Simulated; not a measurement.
# Fe4P2O10, r2SCAN: a self-consistent calculation at fixed positions

Program: an electronic-structure code (development build), plane waves with its own PAW datasets. The cell is a slab in vacuum. It was generated, and needn't be a real material.

## Input

Lengths are in Å, energies in eV and positions fractional. Keys for the starting density, mixing and convergence are left out.

```yaml
crystal:
  lattice:
    - [5.363178, 0.0, 0.0]
    - [2.747847, -6.93448, 0.0]
    - [0.0, 0.0, 15.682243]
  atoms:
    - { symbol: Fe, position: [0.489392, 0.048337, 0.050726] }
    - { symbol: Fe, position: [0.389056, 0.718956, 0.210074] }
    - { symbol: Fe, position: [0.965757, 0.063767, 0.049832] }
    - { symbol: Fe, position: [0.437793, 0.539998, 0.052247] }
    - { symbol: P, position: [0.737836, 0.020767, 0.248399] }
    - { symbol: P, position: [0.047652, 0.417581, 0.170132] }
    - { symbol: O, position: [0.209848, 0.547239, 0.147899] }
    - { symbol: O, position: [0.725294, 0.040473, 0.150274] }
    - { symbol: O, position: [0.722494, 0.541518, 0.147723] }
    - { symbol: O, position: [0.654928, 0.185033, 0.303725] }
    - { symbol: O, position: [0.558819, 0.885927, 0.267475] }
    - { symbol: O, position: [0.130642, 0.234935, 0.113939] }
    - { symbol: O, position: [0.038241, 0.889106, 0.268377] }
    - { symbol: O, position: [0.047109, 0.40045, 0.269978] }
    - { symbol: O, position: [0.623894, 0.263591, 0.01344] }
    - { symbol: O, position: [0.306255, 0.841365, 0.092904] }
kpoints:
  mp_grid: { grid: [4, 3, 1], shift: [0.5, 0.0, 0.0] }
magnetization:
  spin_polarized: false
scf:
  occupations: { method: fermi_dirac, width: 0.0556 }
  lower_state_search: "off"
hamiltonian:
  pseudopotentials: { kind: paw }
  xc: r2scan
basis:
  ecutwfc: 500
```

## Result

- Free energy: -25133.8020 eV per cell, -1570.8626 eV per atom (its zero depends on the PAW datasets)
- Energy extrapolated to zero smearing: -25133.7184 eV per cell
- Valence electrons: 134
- k-points at the start of the run: 6
- Spin: not polarised

Electrons near each atom are the smooth valence density's integral over a sphere (radii in Å: Fe 1.40, P 1.39, O 0.95). The spheres may overlap, only waves up to 11 Å⁻¹ are summed, and the values aren't ionic charges.

| Atom | Electrons |
|---|---|
| Fe 1 | 15.35 |
| Fe 2 | 15.47 |
| Fe 3 | 15.52 |
| Fe 4 | 15.43 |
| P 5 | 9.52 |
| P 6 | 8.73 |
| O 7 | 5.91 |
| O 8 | 5.90 |
| O 9 | 5.75 |
| O 10 | 5.88 |
| O 11 | 5.70 |
| O 12 | 5.88 |
| O 13 | 5.77 |
| O 14 | 5.70 |
| O 15 | 5.58 |
| O 16 | 5.57 |

Long-wave Fourier components of the smooth valence density, as its integral over the cell times exp(-iG·r), in electrons:

| h k l | d, Å | Re | Im |
|---|---|---|---|
| 0 0 1 | 15.682 | 72.6 | -84.6 |
| 0 0 2 | 7.841 | -1.23 | -58.5 |
| 0 1 0 | 6.934 | 15.0 | -0.86 |
| 0 1 1 | 6.342 | 16.9 | -13.0 |
| 0 1 -1 | 6.342 | -0.11 | -1.08 |
| 0 0 3 | 5.227 | 7.32 | -19.5 |
| 0 1 2 | 5.194 | 11.4 | -19.9 |
| 0 1 -2 | 5.194 | 3.89 | -20.6 |
| 1 1 0 | 5.018 | 23.3 | 0.42 |
| 1 0 0 | 4.986 | -20.9 | -5.91 |
| 1 1 1 | 4.779 | 16.0 | -10.8 |
| 1 1 -1 | 4.779 | 20.5 | 8.20 |
| 1 0 1 | 4.752 | -20.7 | 1.66 |
| 1 0 -1 | 4.752 | -11.4 | -15.7 |

This state isn't known to be the ground state.
